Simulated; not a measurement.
# Rh4Th2, PBE: a self-consistent calculation at fixed positions

Program: an electronic-structure code (development build), plane waves with its own PAW datasets. The cell is a known structure type with other elements put in, at an estimated volume. It was generated, and needn't be a real material.

## Input

Lengths are in Å, energies in eV and positions fractional. Keys for the starting density, mixing and convergence are left out.

```yaml
crystal:
  lattice:
    - [0.0, 3.841832, 3.841832]
    - [3.841832, 0.0, 3.841832]
    - [3.841832, 3.841832, 0.0]
  atoms:
    - { symbol: Rh, position: [0.625, 0.625, 0.625] }
    - { symbol: Rh, position: [0.125, 0.625, 0.625] }
    - { symbol: Rh, position: [0.625, 0.625, 0.125] }
    - { symbol: Rh, position: [0.625, 0.125, 0.625] }
    - { symbol: Th, position: [0.0, 0.0, 0.0] }
    - { symbol: Th, position: [0.25, 0.25, 0.25] }
kpoints:
  mp_grid: { grid: [4, 4, 4], shift: [0.0, 0.0, 0.0] }
magnetization:
  spin_polarized: false
scf:
  occupations: { method: fermi_dirac }
  lower_state_search: "off"
hamiltonian:
  pseudopotentials: { kind: paw }
  xc: pbe
basis:
  ecutwfc: 420
```

## Result

- Free energy: -52083.4721 eV per cell, -8680.5787 eV per atom (its zero depends on the PAW datasets)
- Energy extrapolated to zero smearing: -52083.3784 eV per cell
- Valence electrons: 92
- k-points at the start of the run: 8
- Spin: not polarised

Electrons near each atom are the smooth valence density's integral over a sphere (radii in Å: Rh 1.40, Th 1.40). The spheres may overlap, only waves up to 11 Å⁻¹ are summed, and the values aren't ionic charges.

| Atom | Electrons |
|---|---|
| Rh 1 | 16.36 |
| Rh 2 | 16.36 |
| Rh 3 | 16.36 |
| Rh 4 | 16.36 |
| Th 5 | 8.66 |
| Th 6 | 8.66 |

Long-wave Fourier components of the smooth valence density, as the integral over the cell of the density times exp(-iG·r), in electrons:

| h k l | d, Å | Re | Im |
|---|---|---|---|
| 0 1 0 | 4.436 | -12.4 | 12.4 |
| 1 0 0 | 4.436 | -12.4 | 12.4 |
| 1 1 1 | 4.436 | -12.4 | -12.4 |
| 0 0 1 | 4.436 | -12.4 | 12.4 |
| 1 -1 0 | 2.717 | 5.97 | 0.00 |
| 0 1 -1 | 2.717 | 5.97 | 0.00 |
| 1 0 -1 | 2.717 | 5.97 | 0.00 |
| 1 2 1 | 2.717 | 5.97 | 0.00 |
| 2 1 1 | 2.717 | 5.97 | 0.00 |
| 1 1 2 | 2.717 | 5.97 | 0.00 |
| 0 2 1 | 2.317 | 13.5 | 13.5 |
| 2 0 1 | 2.317 | 13.5 | 13.5 |
| 1 1 -1 | 2.317 | 13.5 | -13.5 |
| 1 2 0 | 2.317 | 13.5 | 13.5 |

This state isn't known to be the ground state.
